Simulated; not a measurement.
# KN3Co, CAM-B3LYP: a self-consistent calculation at fixed positions

Program: an electronic-structure code (development build), plane waves with its own PAW datasets. The cell is a known structure type with other elements put in, then strained and with its atoms displaced. It was generated, and needn't be a real material.

## Input

Lengths are in Å, energies in eV and positions fractional. Keys for the starting density, mixing and convergence are left out.

```yaml
crystal:
  lattice:
    - [3.94836, 0.012224, -0.043801]
    - [0.012224, 3.944543, 0.009457]
    - [-0.043801, 0.009457, 3.951322]
  atoms:
    - { symbol: K, position: [0.98433, 0.992255, 0.07145], spin: 0.0 }
    - { symbol: "N", position: [0.992809, 0.520016, 0.474223], spin: 0.0 }
    - { symbol: "N", position: [0.457818, 0.994618, 0.457621], spin: 0.0 }
    - { symbol: "N", position: [0.513853, 0.490108, 0.03466], spin: 0.0 }
    - { symbol: Co, position: [0.529745, 0.459417, 0.503275], spin: 3.0 }
kpoints:
  mp_grid: { grid: [5, 5, 5], shift: [0, 0, 0] }
magnetization:
  spin_polarized: true
scf:
  occupations: { method: gaussian, width: 0.0135 }
hamiltonian:
  pseudopotentials: { kind: paw }
  xc: cam_b3lyp
basis:
  ecutwfc: 420
```

## Result

- Free energy: -7824.3864 eV per cell, -1564.8773 eV per atom (its zero depends on the PAW datasets)
- Energy extrapolated to zero smearing: -7824.3863 eV per cell
- Valence electrons: 41
- k-points at the start of the run: 63
- Spin: collinear
- Total spin moment of the cell: about 5.0 μB

Electrons near each atom are the smooth valence density's integral over a sphere (radii in Å: K 1.40, N 1.02, Co 1.39). The spheres may overlap, only waves up to 11 Å⁻¹ are summed, and the values aren't ionic charges. The spin moments are the program's own, from other spheres that don't overlap.

| Atom | Electrons | Spin moment, μB |
|---|---|---|
| K 1 | 8.01 | 0.06 |
| N 2 | 4.57 | 1.25 |
| N 3 | 4.57 | 1.25 |
| N 4 | 4.55 | 1.29 |
| Co 5 | 17.65 | -0.04 |

Long-wave Fourier components of the smooth valence density, as its integral over the cell times exp(-iG·r), in electrons:

| h k l | d, Å | Re | Im |
|---|---|---|---|
| 0 0 1 | 3.951 | -12.3 | -4.97 |
| 1 0 0 | 3.948 | -11.4 | 2.71 |
| 0 1 0 | 3.945 | -11.2 | -2.85 |
| 1 0 -1 | 2.824 | 13.0 | 0.40 |
| 1 1 0 | 2.799 | 13.7 | 0.76 |
| 0 1 1 | 2.798 | 13.1 | 0.66 |
| 0 1 -1 | 2.784 | 12.6 | 4.49 |
| 1 -1 0 | 2.781 | 12.5 | -6.65 |
| 1 0 1 | 2.762 | 12.7 | -2.20 |
| 1 1 -1 | 2.297 | -0.13 | 1.11 |
| 1 -1 -1 | 2.295 | 1.08 | 6.29 |
| 1 1 1 | 2.271 | -0.14 | -0.67 |
| 1 -1 1 | 2.254 | 0.68 | 4.44 |
| 0 0 2 | 1.975 | 16.5 | -1.68 |

This state isn't known to be the ground state. A hybrid can settle in a wrong state on a partly filled d or f shell, so these values are doubtful.
